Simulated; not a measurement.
# SnCl2, PBE: a self-consistent calculation at fixed positions

Program: an electronic-structure code (development build), plane waves with its own PAW datasets. The cell is a known structure type with other elements put in, at an estimated volume. It was generated, and needn't be a real material.

## Input

Lengths are in Å, energies in eV and positions fractional. Keys for the starting density, mixing and convergence are left out.

```yaml
crystal:
  lattice:
    - [1.925539, 3.33513, 0.0]
    - [-1.925539, 3.33513, 0.0]
    - [0.0, 0.0, 6.236606]
  atoms:
    - { symbol: Sn, position: [0.0, 0.0, 0.0] }
    - { symbol: Cl, position: [0.3333, 0.3334, 0.25] }
    - { symbol: Cl, position: [0.6667, 0.6666, 0.75] }
kpoints:
  mp_grid: { grid: [5, 5, 3], shift: [0.0, 0.0, 0.5] }
magnetization:
  spin_polarized: false
scf:
  occupations: { method: fermi_dirac }
  lower_state_search: "off"
hamiltonian:
  pseudopotentials: { kind: paw }
  xc: pbe
basis:
  ecutwfc: 420
```

## Result

- Free energy: -8185.6435 eV per cell, -2728.5478 eV per atom (its zero depends on the PAW datasets)
- Energy extrapolated to zero smearing: -8185.6435 eV per cell
- Valence electrons: 28
- k-points at the start of the run: 24
- Spin: not polarised

Electrons near each atom are the smooth valence density's integral over a sphere (radii in Å: Sn 1.40, Cl 1.28). The spheres may overlap, only waves up to 11 Å⁻¹ are summed, and the values aren't ionic charges.

| Atom | Electrons |
|---|---|
| Sn 1 | 12.11 |
| Cl 2 | 6.23 |
| Cl 3 | 6.23 |

Long-wave Fourier components of the smooth valence density, as its integral over the cell times exp(-iG·r), in electrons:

| h k l | d, Å | Re | Im |
|---|---|---|---|
| 0 0 1 | 6.237 | 11.9 | 0.00 |
| 0 1 0 | 3.335 | 4.77 | 0.00 |
| 1 0 0 | 3.335 | 4.78 | 0.00 |
| 1 1 0 | 3.335 | 4.78 | 0.00 |
| 0 0 2 | 3.118 | 1.02 | 0.00 |
| 0 1 1 | 2.941 | 2.05 | 0.00 |
| 0 1 -1 | 2.941 | 13.9 | 0.00 |
| 1 0 1 | 2.941 | 2.05 | 0.00 |
| 1 0 -1 | 2.941 | 13.9 | 0.00 |
| 1 1 1 | 2.941 | 13.9 | 0.00 |
| 1 1 -1 | 2.941 | 2.05 | 0.00 |
| 0 1 2 | 2.278 | 8.17 | 0.00 |
| 0 1 -2 | 2.278 | 8.44 | 0.00 |
| 1 0 2 | 2.278 | 8.16 | 0.00 |

This state isn't known to be the ground state.
